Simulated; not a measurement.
# RhNiF2, r2SCANh: a self-consistent calculation at fixed positions

Program: an electronic-structure code (development build), plane waves with its own PAW datasets. The cell is a known structure type with other elements put in, at an estimated volume. It was generated, and needn't be a real material.

## Input

Lengths are in Å, energies in eV and positions fractional. Keys for the starting density, mixing and convergence are left out.

```yaml
crystal:
  lattice:
    - [3.126477, 0.0, 0.0]
    - [-1.563238, 2.70761, 0.0]
    - [0.0, -1.80507, 5.817453]
  atoms:
    - { symbol: Rh, position: [0.5, 0.0, 0.5], spin: 1.0 }
    - { symbol: Ni, position: [0.0, 0.0, 0.0], spin: 2.0 }
    - { symbol: F, position: [0.111, 0.222, 0.333] }
    - { symbol: F, position: [0.889, 0.778, 0.667] }
kpoints:
  mp_grid: { grid: [4, 4, 2], shift: [0, 0, 0] }
magnetization:
  spin_polarized: true
scf:
  occupations: { method: fermi_dirac }
hamiltonian:
  pseudopotentials: { kind: paw }
  xc: r2scanh
basis:
  ecutwfc: 500
```

## Result

The hybrid ran on the mesh above. Its free energy and density were then corrected to a 7×7×3 mesh, by adding the change that an r2SCAN run showed between the two meshes.

- Free energy: -13873.7360 eV per cell, -3468.4340 eV per atom (its zero depends on the PAW datasets)
- Valence electrons: 49
- k-points at the start of the run: 14
- Spin: collinear
- Total spin moment of the cell: about 2.1 μB

Electrons near each atom are the smooth valence density's integral over a sphere (radii in Å: Rh 1.40, Ni 1.38, F 0.96). The spheres may overlap, only waves up to 11 Å⁻¹ are summed, and the values aren't ionic charges. The spin moments are the program's own, from other spheres that don't overlap.

| Atom | Electrons | Spin moment, μB |
|---|---|---|
| Rh 1 | 16.54 | 1.10 |
| Ni 2 | 17.41 | 0.89 |
| F 3 | 6.86 | 0.07 |
| F 4 | 6.86 | 0.07 |

Long-wave Fourier components of the smooth valence density, as its integral over the cell times exp(-iG·r), in electrons:

| h k l | d, Å | Re | Im |
|---|---|---|---|
| 0 0 1 | 5.817 | -4.74 | 0.00 |
| 0 0 2 | 2.909 | 18.6 | 0.00 |
| 0 1 -1 | 2.676 | 10.8 | 0.00 |
| 1 0 0 | 2.676 | 10.8 | 0.00 |
| 1 -1 0 | 2.676 | 10.8 | 0.00 |
| 1 0 -1 | 2.586 | 23.7 | 0.00 |
| 1 -1 1 | 2.586 | 23.7 | 0.00 |
| 0 1 0 | 2.586 | 23.7 | 0.00 |
| 1 0 1 | 2.301 | 11.5 | 0.00 |
| 1 -1 -1 | 2.301 | 11.5 | 0.00 |
| 0 1 -2 | 2.301 | 11.4 | 0.00 |
| 1 0 -2 | 2.139 | -4.31 | 0.00 |
| 1 -1 2 | 2.139 | -4.31 | 0.00 |
| 0 1 1 | 2.139 | -4.38 | 0.00 |

This state isn't known to be the ground state.
